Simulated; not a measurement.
# N2Br2H8, r2SCAN: a self-consistent calculation at fixed positions

Program: an electronic-structure code (development build), plane waves with its own PAW datasets. The cell matches entry 1008129 of the Crystallography Open Database, at 1.049 times its volume per atom.

## Input

Lengths are in Å, energies in eV and positions fractional. Keys for the starting density, mixing and convergence are left out.

```yaml
crystal:
  lattice:
    - [5.919687, 0.0, 0.0]
    - [0.0, 5.919687, 0.0]
    - [0.0, 0.0, 4.20251]
  atoms:
    - { symbol: "N", position: [0.0, 0.0, 0.0] }
    - { symbol: "N", position: [0.5, 0.5, 0.0] }
    - { symbol: Br, position: [0.0, 0.5, 0.47] }
    - { symbol: Br, position: [0.5, 0.0, 0.53] }
    - { symbol: H, position: [0.0, 0.147, 0.147] }
    - { symbol: H, position: [0.353, 0.5, 0.147] }
    - { symbol: H, position: [0.0, 0.853, 0.147] }
    - { symbol: H, position: [0.647, 0.5, 0.147] }
    - { symbol: H, position: [0.5, 0.353, 0.853] }
    - { symbol: H, position: [0.853, 0.0, 0.853] }
    - { symbol: H, position: [0.5, 0.647, 0.853] }
    - { symbol: H, position: [0.147, 0.0, 0.853] }
kpoints:
  mp_grid: { grid: [3, 3, 4], shift: [0.5, 0.5, 0.0] }
magnetization:
  spin_polarized: false
scf:
  occupations: { method: gaussian, width: 0.0587 }
  lower_state_search: "off"
hamiltonian:
  pseudopotentials: { kind: paw }
  xc: r2scan
basis:
  ecutwfc: 500
```

## Result

- Free energy: -6489.5873 eV per cell, -540.7989 eV per atom (its zero depends on the PAW datasets)
- Energy extrapolated to zero smearing: -6489.5873 eV per cell
- Valence electrons: 32
- k-points at the start of the run: 9
- Spin: not polarised

Electrons near each atom are the smooth valence density's integral over a sphere (radii in Å: N 1.02, Br 1.40, H 0.66). The spheres may overlap, only waves up to 11 Å⁻¹ are summed, and the values aren't ionic charges.

| Atom | Electrons |
|---|---|
| N 1 | 5.52 |
| N 2 | 5.52 |
| Br 3 | 6.09 |
| Br 4 | 6.09 |
| H 5 | 0.85 |
| H 6 | 0.85 |
| H 7 | 0.85 |
| H 8 | 0.85 |
| H 9 | 0.85 |
| H 10 | 0.85 |
| H 11 | 0.85 |
| H 12 | 0.85 |

Long-wave Fourier components of the smooth valence density, as its integral over the cell times exp(-iG·r), in electrons:

| h k l | d, Å | Re | Im |
|---|---|---|---|
| 0 0 1 | 4.202 | 2.46 | 0.00 |
| 1 1 0 | 4.186 | 2.29 | 0.00 |
| 1 -1 0 | 4.186 | 2.29 | 0.00 |
| 0 1 1 | 3.427 | 0.00 | 2.09 |
| 0 1 -1 | 3.427 | 0.00 | -2.09 |
| 1 0 1 | 3.427 | 0.00 | -2.09 |
| 1 0 -1 | 3.427 | 0.00 | 2.09 |
| 1 1 1 | 2.966 | 13.9 | 0.00 |
| 1 1 -1 | 2.966 | 13.9 | 0.00 |
| 1 -1 1 | 2.966 | 13.9 | 0.00 |
| 1 -1 -1 | 2.966 | 13.9 | 0.00 |
| 0 2 0 | 2.960 | 14.0 | 0.00 |
| 2 0 0 | 2.960 | 14.0 | 0.00 |
| 0 2 1 | 2.420 | 3.22 | 0.00 |

This state isn't known to be the ground state.
